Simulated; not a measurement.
# H2Se4Y3, RPBE: a self-consistent calculation at fixed positions

Program: an electronic-structure code (development build), plane waves with its own PAW datasets. The cell is a stack of two films. It was generated, and needn't be a real material.

## Input

Lengths are in Å, energies in eV and positions fractional. Keys for the starting density, mixing and convergence are left out.

```yaml
crystal:
  lattice:
    - [4.068498, 0.052913, -0.030504]
    - [1.988425, -3.657283, -0.026618]
    - [-0.101409, 0.043629, 13.151031]
  atoms:
    - { symbol: H, position: [0.73705, 0.334215, 0.198196] }
    - { symbol: H, position: [0.098391, 0.639703, 0.077099] }
    - { symbol: Se, position: [0.438521, 0.989961, 0.136943] }
    - { symbol: Se, position: [0.286208, 0.922031, 0.34611] }
    - { symbol: Se, position: [0.547787, 0.275024, 0.598291] }
    - { symbol: Se, position: [0.910109, 0.553432, 0.824258] }
    - { symbol: "Y", position: [0.973769, 0.583747, 0.459211] }
    - { symbol: "Y", position: [0.246583, 0.963696, 0.687423] }
    - { symbol: "Y", position: [0.571439, 0.262675, 0.929079] }
kpoints:
  mp_grid: { grid: [5, 5, 2], shift: [0.0, 0.0, 0.0] }
magnetization:
  spin_polarized: false
scf:
  occupations: { method: fermi_dirac }
  lower_state_search: "off"
hamiltonian:
  pseudopotentials: { kind: paw }
  xc: rpbe
basis:
  ecutwfc: 420
```

## Result

- Free energy: -33504.2516 eV per cell, -3722.6946 eV per atom (its zero depends on the PAW datasets)
- Energy extrapolated to zero smearing: -33504.1834 eV per cell
- Valence electrons: 99
- k-points at the start of the run: 26
- Spin: not polarised

Electrons near each atom are the smooth valence density's integral over a sphere (radii in Å: H 0.66, Se 1.40, Y 1.40). The spheres may overlap, only waves up to 11 Å⁻¹ are summed, and the values aren't ionic charges.

| Atom | Electrons |
|---|---|
| H 1 | 0.46 |
| H 2 | 0.49 |
| Se 3 | 14.64 |
| Se 4 | 15.06 |
| Se 5 | 15.37 |
| Se 6 | 15.27 |
| Y 7 | 8.87 |
| Y 8 | 9.09 |
| Y 9 | 8.87 |

Long-wave Fourier components of the smooth valence density, as its integral over the cell times exp(-iG·r), in electrons:

| h k l | d, Å | Re | Im |
|---|---|---|---|
| 0 0 1 | 13.150 | -7.90 | 8.34 |
| 0 0 2 | 6.575 | -4.36 | 0.91 |
| 0 0 3 | 4.383 | -4.94 | -1.00 |
| 0 1 0 | 3.683 | 8.90 | -3.32 |
| 1 0 0 | 3.599 | -14.0 | -8.69 |
| 0 1 -1 | 3.553 | -10.5 | 21.6 |
| 0 1 1 | 3.540 | 10.4 | -21.7 |
| 1 1 0 | 3.523 | -14.5 | -6.75 |
| 1 0 -1 | 3.481 | 13.3 | -1.53 |
| 1 0 1 | 3.463 | -17.4 | 16.2 |
| 1 1 -1 | 3.417 | 2.78 | -2.93 |
| 1 1 1 | 3.389 | -23.5 | 0.45 |
| 0 0 4 | 3.287 | -30.5 | -6.12 |
| 0 1 -2 | 3.222 | 6.27 | 5.74 |

This state isn't known to be the ground state.
